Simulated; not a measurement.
# Ir4Ho4, PBE: a self-consistent calculation at fixed positions

Program: an electronic-structure code (development build), plane waves with its own PAW datasets. The cell is disordered. It was generated, and needn't be a real material.

## Input

Lengths are in Å, energies in eV and positions fractional. Keys for the starting density, mixing and convergence are left out.

```yaml
crystal:
  lattice:
    - [6.695048, -0.311658, -0.158594]
    - [-0.914217, 4.657734, 0.26288]
    - [-0.819259, 0.398554, 5.347136]
  atoms:
    - { symbol: Ir, position: [0.518219, 0.694333, 0.758879] }
    - { symbol: Ir, position: [0.191386, 0.199752, 0.881291] }
    - { symbol: Ir, position: [0.133774, 0.134637, 0.434876] }
    - { symbol: Ir, position: [0.151094, 0.628883, 0.588699] }
    - { symbol: Ho, position: [0.923031, 0.690169, 0.936861] }
    - { symbol: Ho, position: [0.769529, 0.731538, 0.401642] }
    - { symbol: Ho, position: [0.332997, 0.625524, 0.183601] }
    - { symbol: Ho, position: [0.589206, 0.219369, 0.103007] }
kpoints:
  mp_grid: { grid: [3, 4, 4], shift: [0.5, 0.0, 0.0] }
magnetization:
  spin_polarized: false
scf:
  occupations: { method: fermi_dirac }
  lower_state_search: "off"
hamiltonian:
  pseudopotentials: { kind: paw }
  xc: pbe
basis:
  ecutwfc: 420
```

## Result

- Free energy: -93006.8511 eV per cell, -11625.8564 eV per atom (its zero depends on the PAW datasets)
- Energy extrapolated to zero smearing: -93005.7293 eV per cell
- Valence electrons: 152
- k-points at the start of the run: 26
- Spin: not polarised

Electrons near each atom are the smooth valence density's integral over a sphere (radii in Å: Ir 1.40, Ho 1.40). The spheres may overlap, only waves up to 11 Å⁻¹ are summed, and the values aren't ionic charges.

| Atom | Electrons |
|---|---|
| Ir 1 | 16.14 |
| Ir 2 | 16.28 |
| Ir 3 | 16.17 |
| Ir 4 | 16.49 |
| Ho 5 | 19.38 |
| Ho 6 | 19.41 |
| Ho 7 | 19.47 |
| Ho 8 | 19.27 |

Long-wave Fourier components of the smooth valence density, as its integral over the cell times exp(-iG·r), in electrons:

| h k l | d, Å | Re | Im |
|---|---|---|---|
| 1 0 0 | 6.440 | 2.93 | -14.7 |
| 0 0 1 | 5.301 | 9.58 | -4.73 |
| 0 1 0 | 4.584 | -17.6 | 27.6 |
| 1 0 -1 | 4.423 | -21.7 | -7.39 |
| 1 -1 0 | 4.189 | 20.9 | -2.30 |
| 1 0 1 | 3.827 | -6.94 | 14.3 |
| 0 1 1 | 3.690 | -10.9 | -15.6 |
| 1 -1 -1 | 3.670 | -11.4 | -18.9 |
| 1 1 0 | 3.401 | -11.7 | 9.20 |
| 0 1 -1 | 3.280 | 3.05 | -11.0 |
| 2 0 0 | 3.220 | -8.62 | -15.5 |
| 1 -1 1 | 3.003 | -11.9 | -8.96 |
| 2 -1 0 | 2.954 | 38.7 | -14.1 |
| 2 0 -1 | 2.950 | 9.68 | -2.28 |

This state isn't known to be the ground state.
